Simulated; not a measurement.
# Rb2FeCrF6, PBEsol: a self-consistent calculation at fixed positions

Program: an electronic-structure code (development build), plane waves with its own PAW datasets. The cell is a crystal's, with a point defect. It was generated, and needn't be a real material.

## Input

Lengths are in Å, energies in eV and positions fractional. Keys for the starting density, mixing and convergence are left out.

```yaml
crystal:
  lattice:
    - [-0.002299, 4.152241, 4.11559]
    - [4.19235, -0.03976, 4.153052]
    - [4.166842, 4.164194, -0.014252]
  atoms:
    - { symbol: Rb, position: [0.233428, 0.255347, 0.243824] }
    - { symbol: Rb, position: [0.717831, 0.761058, 0.758321] }
    - { symbol: Fe, position: [0.516414, 0.509797, 0.504479] }
    - { symbol: Cr, position: [0.981897, 0.010187, 0.99667] }
    - { symbol: F, position: [0.751181, 0.270116, 0.212384] }
    - { symbol: F, position: [0.230111, 0.77696, 0.240762] }
    - { symbol: F, position: [0.247571, 0.761391, 0.759441] }
    - { symbol: F, position: [0.7269, 0.225748, 0.790332] }
    - { symbol: F, position: [0.199384, 0.270032, 0.747787] }
    - { symbol: F, position: [0.780211, 0.741801, 0.224968] }
kpoints:
  mp_grid: { grid: [4, 4, 4], shift: [0.5, 0.0, 0.5] }
magnetization:
  spin_polarized: false
scf:
  occupations: { method: fermi_dirac, width: 0.0704 }
  lower_state_search: "off"
hamiltonian:
  pseudopotentials: { kind: paw }
  xc: pbesol
basis:
  ecutwfc: 420
```

## Result

- Free energy: -19037.3605 eV per cell, -1903.7361 eV per atom (its zero depends on the PAW datasets)
- Energy extrapolated to zero smearing: -19037.1851 eV per cell
- Valence electrons: 90
- k-points at the start of the run: 32
- Spin: not polarised

Electrons near each atom are the smooth valence density's integral over a sphere (radii in Å: Rb 1.40, Fe 1.40, Cr 1.40, F 0.96). The spheres may overlap, only waves up to 11 Å⁻¹ are summed, and the values aren't ionic charges.

| Atom | Electrons |
|---|---|
| Rb 1 | 7.48 |
| Rb 2 | 7.48 |
| Fe 3 | 15.27 |
| Cr 4 | 13.82 |
| F 5 | 6.69 |
| F 6 | 6.67 |
| F 7 | 6.69 |
| F 8 | 6.71 |
| F 9 | 6.68 |
| F 10 | 6.71 |

Long-wave Fourier components of the smooth valence density, as its integral over the cell times exp(-iG·r), in electrons:

| h k l | d, Å | Re | Im |
|---|---|---|---|
| 0 1 0 | 4.851 | -1.37 | 0.16 |
| 0 0 1 | 4.811 | 3.22 | 0.66 |
| 1 0 0 | 4.793 | 0.47 | 2.76 |
| 1 1 1 | 4.790 | 0.29 | 3.47 |
| 0 1 1 | 4.181 | 24.8 | -1.58 |
| 1 0 1 | 4.178 | 24.5 | 0.56 |
| 1 1 0 | 4.141 | 24.6 | -2.76 |
| 1 -1 0 | 2.965 | 17.1 | 1.20 |
| 0 1 -1 | 2.959 | 18.1 | -3.12 |
| 1 2 1 | 2.950 | 17.4 | -1.91 |
| 1 1 2 | 2.945 | 17.7 | 1.08 |
| 1 0 -1 | 2.934 | 17.8 | 4.87 |
| 2 1 1 | 2.923 | 17.6 | -3.24 |
| 1 -1 1 | 2.532 | -9.45 | 1.43 |

This state isn't known to be the ground state.
